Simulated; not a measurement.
# Tb4Pt4Ga4, a composed functional +U: a self-consistent calculation at fixed positions

Program: an electronic-structure code (development build), plane waves with its own PAW datasets. The cell matches entry 1528014 of the Crystallography Open Database, at 1.018 times its volume per atom.

## Input

Lengths are in Å, energies in eV and positions fractional. Keys for the starting density, mixing and convergence are left out.

```yaml
crystal:
  lattice:
    - [6.92812, 0.0, 0.0]
    - [0.0, 4.425265, 0.0]
    - [0.0, 0.0, 7.666502]
  atoms:
    - { symbol: Tb, position: [0.975, 0.25, 0.697] }
    - { symbol: Tb, position: [0.525, 0.75, 0.197] }
    - { symbol: Tb, position: [0.475, 0.25, 0.803] }
    - { symbol: Tb, position: [0.025, 0.75, 0.303] }
    - { symbol: Pt, position: [0.215, 0.25, 0.107] }
    - { symbol: Pt, position: [0.285, 0.75, 0.607] }
    - { symbol: Pt, position: [0.715, 0.25, 0.393] }
    - { symbol: Pt, position: [0.785, 0.75, 0.893] }
    - { symbol: Ga, position: [0.327, 0.25, 0.415] }
    - { symbol: Ga, position: [0.173, 0.75, 0.915] }
    - { symbol: Ga, position: [0.827, 0.25, 0.085] }
    - { symbol: Ga, position: [0.673, 0.75, 0.585] }
kpoints:
  mp_grid: { grid: [3, 4, 3], shift: [0.0, 0.0, 0.0] }
magnetization:
  spin_polarized: false
scf:
  occupations: { method: fermi_dirac }
hamiltonian:
  pseudopotentials: { kind: paw }
  xc: { exchange: { rpbe: 0.7, rpw86: 0.3 }, correlation: pbe }
  hubbard:
    projectors: all-electron-ortho-atomic
    sites: [{ species: Ga, l: d, u_eff: 7.47 }]
basis:
  ecutwfc: 420
```

## Result

- Free energy: -105283.6410 eV per cell, -8773.6367 eV per atom (its zero depends on the PAW datasets)
- Energy extrapolated to zero smearing: -105282.0627 eV per cell
- Valence electrons: 200
- k-points at the start of the run: 12
- Spin: not polarised

Electrons near each atom are the smooth valence density's integral over a sphere (radii in Å: Tb 1.40, Pt 1.40, Ga 1.40). The spheres may overlap, only waves up to 11 Å⁻¹ are summed, and the values aren't ionic charges.

| Atom | Electrons |
|---|---|
| Tb 1 | 16.96 |
| Tb 2 | 16.96 |
| Tb 3 | 16.96 |
| Tb 4 | 16.96 |
| Pt 5 | 17.11 |
| Pt 6 | 17.11 |
| Pt 7 | 17.11 |
| Pt 8 | 17.11 |
| Ga 9 | 12.24 |
| Ga 10 | 12.24 |
| Ga 11 | 12.24 |
| Ga 12 | 12.24 |

Eigenvalues of the Hubbard occupation matrices (for one spin):

- Ga 9 3d: 1.00 1.00 1.00 1.00 1.00
- Ga 10 3d: 1.00 1.00 1.00 1.00 1.00
- Ga 11 3d: 1.00 1.00 1.00 1.00 1.00
- Ga 12 3d: 1.00 1.00 1.00 1.00 1.00

Long-wave Fourier components of the smooth valence density, as its integral over the cell times exp(-iG·r), in electrons:

| h k l | d, Å | Re | Im |
|---|---|---|---|
| 1 0 1 | 5.140 | 8.18 | 0.00 |
| 1 0 -1 | 5.140 | 8.18 | 0.00 |
| 0 0 2 | 3.833 | -11.7 | 0.00 |
| 0 1 1 | 3.833 | -1.82 | 0.00 |
| 0 1 -1 | 3.833 | 1.82 | 0.00 |
| 2 0 0 | 3.464 | -17.7 | 0.00 |
| 1 0 2 | 3.354 | -10.8 | 0.00 |
| 1 0 -2 | 3.354 | 10.8 | 0.00 |
| 1 1 1 | 3.354 | -9.76 | 0.00 |
| 1 1 -1 | 3.354 | -9.76 | 0.00 |
| 1 -1 1 | 3.354 | 9.76 | 0.00 |
| 1 -1 -1 | 3.354 | 9.76 | 0.00 |
| 2 0 1 | 3.157 | -10.6 | 0.00 |
| 2 0 -1 | 3.157 | 10.6 | 0.00 |

This state isn't known to be the ground state.
